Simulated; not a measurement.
# CdSnSr2S4, B3LYP5: a self-consistent calculation at fixed positions

Program: an electronic-structure code (development build), plane waves with its own PAW datasets. The cell is a known structure type with other elements put in, then strained and with its atoms displaced. It was generated, and needn't be a real material.

## Input

Lengths are in Å, energies in eV and positions fractional. Keys for the starting density, mixing and convergence are left out.

```yaml
crystal:
  lattice:
    - [4.812557, 4.890482, -0.015593]
    - [4.83011, -4.907776, -0.009957]
    - [4.84158, -0.005863, -4.877087]
  atoms:
    - { symbol: Cd, position: [0.014456, 0.997412, 0.477262] }
    - { symbol: Sn, position: [0.264061, 0.75939, 0.984156] }
    - { symbol: Sr, position: [0.767652, 0.21199, 0.015004] }
    - { symbol: Sr, position: [0.542094, 0.466591, 0.501505] }
    - { symbol: S, position: [0.597105, 0.846142, 0.981357] }
    - { symbol: S, position: [0.163462, 0.392038, 0.008432] }
    - { symbol: S, position: [0.328735, 0.071142, 0.566897] }
    - { symbol: S, position: [0.920993, 0.659769, 0.441456] }
kpoints:
  mp_grid: { grid: [2, 2, 2], shift: [0, 0, 0] }
magnetization:
  spin_polarized: false
scf:
  occupations: { method: fermi_dirac, width: 0.119 }
hamiltonian:
  pseudopotentials: { kind: paw }
  xc: b3lyp5
basis:
  ecutwfc: 420
```

## Result

The hybrid ran on the mesh above. Its free energy and density were then corrected to a 3×3×4 mesh, by adding the change that a BLYP run showed between the two meshes.

- Free energy: -25028.5139 eV per cell, -3128.5642 eV per atom (its zero depends on the PAW datasets)
- Valence electrons: 78
- k-points at the start of the run: 8
- Spin: not polarised

Electrons near each atom are the smooth valence density's integral over a sphere (radii in Å: Cd 1.40, Sn 1.40, Sr 1.40, S 1.32). The spheres may overlap, only waves up to 11 Å⁻¹ are summed, and the values aren't ionic charges.

| Atom | Electrons |
|---|---|
| Cd 1 | 18.64 |
| Sn 2 | 12.50 |
| Sr 3 | 7.98 |
| Sr 4 | 8.09 |
| S 5 | 5.45 |
| S 6 | 5.41 |
| S 7 | 5.47 |
| S 8 | 5.45 |

Long-wave Fourier components of the smooth valence density, as its integral over the cell times exp(-iG·r), in electrons:

| h k l | d, Å | Re | Im |
|---|---|---|---|
| 0 1 1 | 5.631 | -10.2 | 5.13 |
| 1 0 1 | 5.622 | -9.89 | -9.93 |
| 0 1 0 | 5.609 | 13.3 | 5.96 |
| 1 0 0 | 5.592 | 10.5 | -7.08 |
| 1 -1 0 | 4.899 | 5.65 | -2.35 |
| 0 0 1 | 4.864 | -5.11 | -1.38 |
| 1 1 1 | 4.821 | -5.09 | -0.97 |
| 1 -1 1 | 3.454 | -32.5 | 16.6 |
| 1 -1 -1 | 3.450 | -32.3 | 21.4 |
| 0 2 1 | 3.442 | -34.6 | 6.34 |
| 1 1 2 | 3.436 | 21.6 | 2.35 |
| 2 0 1 | 3.430 | -33.6 | -6.88 |
| 1 1 0 | 3.413 | 22.1 | -2.32 |
| 1 -2 -1 | 2.952 | -10.8 | 3.51 |

This state isn't known to be the ground state.
